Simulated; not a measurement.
# Pd3Lu, r2SCAN with spin-orbit coupling: a self-consistent calculation at fixed positions

Program: an electronic-structure code (development build), plane waves with its own PAW datasets. The cell is a known structure type with other elements put in, at an estimated volume. It was generated, and needn't be a real material.

## Input

Lengths are in Å, energies in eV and positions fractional. Keys for the starting density, mixing and convergence are left out.

```yaml
crystal:
  lattice:
    - [3.944421, 0.0, 0.0]
    - [0.0, 3.944421, 0.0]
    - [0.0, 0.0, 3.944421]
  atoms:
    - { symbol: Pd, position: [0.0, 0.5, 0.5] }
    - { symbol: Pd, position: [0.5, 0.0, 0.5] }
    - { symbol: Pd, position: [0.5, 0.5, 0.0] }
    - { symbol: Lu, position: [0.0, 0.0, 0.0] }
kpoints:
  mp_grid: { grid: [5, 5, 5], shift: [0.5, 0.5, 0.5] }
magnetization:
  noncollinear: true
  spin_orbit: true
scf:
  occupations: { method: fermi_dirac, width: 0.0128 }
hamiltonian:
  pseudopotentials: { kind: paw_fr }
  xc: r2scan
basis:
  ecutwfc: 500
```

## Result

- Free energy: -35657.7484 eV per cell, -8914.4371 eV per atom (its zero depends on the PAW datasets)
- Energy extrapolated to zero smearing: -35657.7468 eV per cell
- Valence electrons: 79
- k-points at the start of the run: 10
- Spin: spinor wavefunctions, with every site's spin moment under 0.01 μB

Electrons near each atom are the smooth valence density's integral over a sphere (radii in Å: Pd 1.40, Lu 1.40). The spheres may overlap, only waves up to 11 Å⁻¹ are summed, and the values aren't ionic charges.

| Atom | Electrons |
|---|---|
| Pd 1 | 17.57 |
| Pd 2 | 17.57 |
| Pd 3 | 17.57 |
| Lu 4 | 23.19 |

Long-wave Fourier components of the smooth valence density, as its integral over the cell times exp(-iG·r), in electrons:

| h k l | d, Å | Re | Im |
|---|---|---|---|
| 0 0 1 | 3.944 | 5.77 | 0.00 |
| 0 1 0 | 3.944 | 5.77 | 0.00 |
| 1 0 0 | 3.944 | 5.77 | 0.00 |
| 0 1 1 | 2.789 | 5.46 | 0.00 |
| 0 1 -1 | 2.789 | 5.46 | 0.00 |
| 1 0 1 | 2.789 | 5.46 | 0.00 |
| 1 0 -1 | 2.789 | 5.46 | 0.00 |
| 1 1 0 | 2.789 | 5.46 | 0.00 |
| 1 -1 0 | 2.789 | 5.46 | 0.00 |
| 1 1 1 | 2.277 | 40.7 | 0.00 |
| 1 1 -1 | 2.277 | 40.7 | 0.00 |
| 1 -1 1 | 2.277 | 40.7 | 0.00 |
| 1 -1 -1 | 2.277 | 40.7 | 0.00 |
| 0 0 2 | 1.972 | 34.1 | 0.00 |

This state isn't known to be the ground state.
